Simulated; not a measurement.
# Ce2Ir6B4, PBE: a self-consistent calculation at fixed positions

Program: an electronic-structure code (development build), plane waves with its own PAW datasets. The cell is a known structure type with other elements put in, at an estimated volume. It was generated, and needn't be a real material.

## Input

Lengths are in Å, energies in eV and positions fractional. Keys for the starting density, mixing and convergence are left out.

```yaml
crystal:
  lattice:
    - [2.73403695, 4.73549203, 0.0]
    - [8.20211086, -4.73549203, 0.0]
    - [0.0, 0.0, 3.07388037]
  atoms:
    - { symbol: Ce, position: [0.0, 0.0, 0.0], spin: 1.0 }
    - { symbol: Ce, position: [0.5, 0.5, 0.0], spin: 1.0 }
    - { symbol: Ir, position: [0.25, 0.25, 0.5], spin: 1.0 }
    - { symbol: Ir, position: [0.75, 0.75, 0.5], spin: 1.0 }
    - { symbol: Ir, position: [0.0, 0.5, 0.5], spin: 1.0 }
    - { symbol: Ir, position: [0.5, 0.0, 0.5], spin: 1.0 }
    - { symbol: Ir, position: [0.25, 0.75, 0.5], spin: 1.0 }
    - { symbol: Ir, position: [0.75, 0.25, 0.5], spin: 1.0 }
    - { symbol: B, position: [0.0, 0.3333, 0.0] }
    - { symbol: B, position: [0.5, 0.8333, 0.0] }
    - { symbol: B, position: [0.49995, 0.16665, 0.0] }
    - { symbol: B, position: [0.99995, 0.66665, 0.0] }
kpoints:
  mp_grid: { grid: [4, 2, 6], shift: [0.5, 0.5, 0.5] }
magnetization:
  spin_polarized: true
scf:
  occupations: { method: fermi_dirac, width: 0.1494 }
hamiltonian:
  pseudopotentials: { kind: paw }
  xc: pbe
basis:
  ecutwfc: 420
```

## Result

- Free energy: -85394.8211 eV per cell, -7116.2351 eV per atom (its zero depends on the PAW datasets)
- Energy extrapolated to zero smearing: -85394.4752 eV per cell
- Valence electrons: 138
- k-points at the start of the run: 12
- Spin: collinear
- Total spin moment of the cell: about 1.0 μB

Electrons near each atom are the smooth valence density's integral over a sphere (radii in Å: Ce 1.40, Ir 1.40, B 1.15). The spheres may overlap, only waves up to 11 Å⁻¹ are summed, and the values aren't ionic charges. The spin moments are the program's own, from other spheres that don't overlap.

| Atom | Electrons | Spin moment, μB |
|---|---|---|
| Ce 1 | 9.51 | 0.44 |
| Ce 2 | 9.51 | 0.44 |
| Ir 3 | 16.38 | -0.01 |
| Ir 4 | 16.38 | -0.01 |
| Ir 5 | 16.38 | -0.01 |
| Ir 6 | 16.38 | -0.01 |
| Ir 7 | 16.38 | -0.01 |
| Ir 8 | 16.38 | -0.01 |
| B 9 | 3.25 | 0.00 |
| B 10 | 3.25 | 0.00 |
| B 11 | 3.25 | 0.00 |
| B 12 | 3.25 | 0.00 |

Long-wave Fourier components of the smooth valence density, as its integral over the cell times exp(-iG·r), in electrons:

| h k l | d, Å | Re | Im |
|---|---|---|---|
| 1 -1 0 | 4.736 | -15.5 | 0.00 |
| 0 2 0 | 4.736 | -15.5 | 0.00 |
| 1 1 0 | 4.736 | -15.5 | 0.00 |
| 0 0 1 | 3.074 | -45.8 | 0.00 |
| 1 -3 0 | 2.734 | -6.07 | 0.00 |
| 2 0 0 | 2.734 | -6.08 | 0.00 |
| 1 3 0 | 2.734 | -6.07 | 0.00 |
| 1 -1 1 | 2.578 | 21.3 | 0.00 |
| 1 -1 -1 | 2.578 | 21.3 | 0.00 |
| 0 2 1 | 2.578 | 21.3 | 0.00 |
| 0 2 -1 | 2.578 | 21.3 | 0.00 |
| 1 1 1 | 2.578 | 21.3 | 0.00 |
| 1 1 -1 | 2.578 | 21.3 | 0.00 |
| 2 -2 0 | 2.368 | 48.4 | 0.00 |

This state isn't known to be the ground state. An open f shell has many self-consistent states, and a run often ends in a higher one.
